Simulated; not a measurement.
# NdSn3, r2SCAN: a self-consistent calculation at fixed positions

Program: an electronic-structure code (development build), plane waves with its own PAW datasets. The cell is strained, with displaced atoms. It was generated, and needn't be a real material.

## Input

Lengths are in Å, energies in eV and positions fractional. Keys for the starting density, mixing and convergence are left out.

```yaml
crystal:
  lattice:
    - [4.739592, 0.044745, -0.023105]
    - [0.044745, 4.767691, 0.031349]
    - [-0.023105, 0.031349, 4.873688]
  atoms:
    - { symbol: Nd, position: [0.043511, 0.983416, 0.019273] }
    - { symbol: Sn, position: [0.032815, 0.49591, 0.475852] }
    - { symbol: Sn, position: [0.530872, 0.987554, 0.49316] }
    - { symbol: Sn, position: [0.490456, 0.518933, 0.983971] }
kpoints:
  mp_grid: { grid: [4, 4, 4], shift: [0.5, 0.5, 0.0] }
magnetization:
  spin_polarized: false
scf:
  occupations: { method: fermi_dirac }
  lower_state_search: standard
hamiltonian:
  pseudopotentials: { kind: paw }
  xc: r2scan
basis:
  ecutwfc: 500
```

## Result

- Free energy: -25460.3636 eV per cell, -6365.0909 eV per atom (its zero depends on the PAW datasets)
- Energy extrapolated to zero smearing: -25460.2081 eV per cell
- Valence electrons: 56
- k-points at the start of the run: 32
- Spin: not polarised

Electrons near each atom are the smooth valence density's integral over a sphere (radii in Å: Nd 1.40, Sn 1.40). The spheres may overlap, only waves up to 11 Å⁻¹ are summed, and the values aren't ionic charges.

| Atom | Electrons |
|---|---|
| Nd 1 | 11.55 |
| Sn 2 | 12.20 |
| Sn 3 | 12.19 |
| Sn 4 | 12.22 |

Long-wave Fourier components of the smooth valence density, as the integral over the cell of the density times exp(-iG·r), in electrons:

| h k l | d, Å | Re | Im |
|---|---|---|---|
| 0 0 1 | 4.873 | -0.96 | -2.28 |
| 0 1 0 | 4.767 | -1.02 | 2.93 |
| 1 0 0 | 4.739 | -1.40 | -3.49 |
| 0 1 1 | 3.430 | -1.60 | 0.54 |
| 1 0 -1 | 3.414 | -1.31 | 0.27 |
| 1 1 0 | 3.393 | -1.44 | 0.86 |
| 0 1 -1 | 3.385 | -1.62 | 2.24 |
| 1 0 1 | 3.381 | -2.14 | -5.21 |
| 1 -1 0 | 3.329 | -1.72 | 3.26 |
| 1 1 1 | 2.788 | 28.5 | -2.16 |
| 1 1 -1 | 2.781 | 28.1 | -5.15 |
| 1 -1 -1 | 2.770 | 27.4 | -6.08 |
| 1 -1 1 | 2.729 | 26.8 | -2.99 |
| 0 0 2 | 2.437 | 24.0 | 2.72 |

This state isn't known to be the ground state. Spin polarisation was switched off, and a magnetic state may lie much lower.
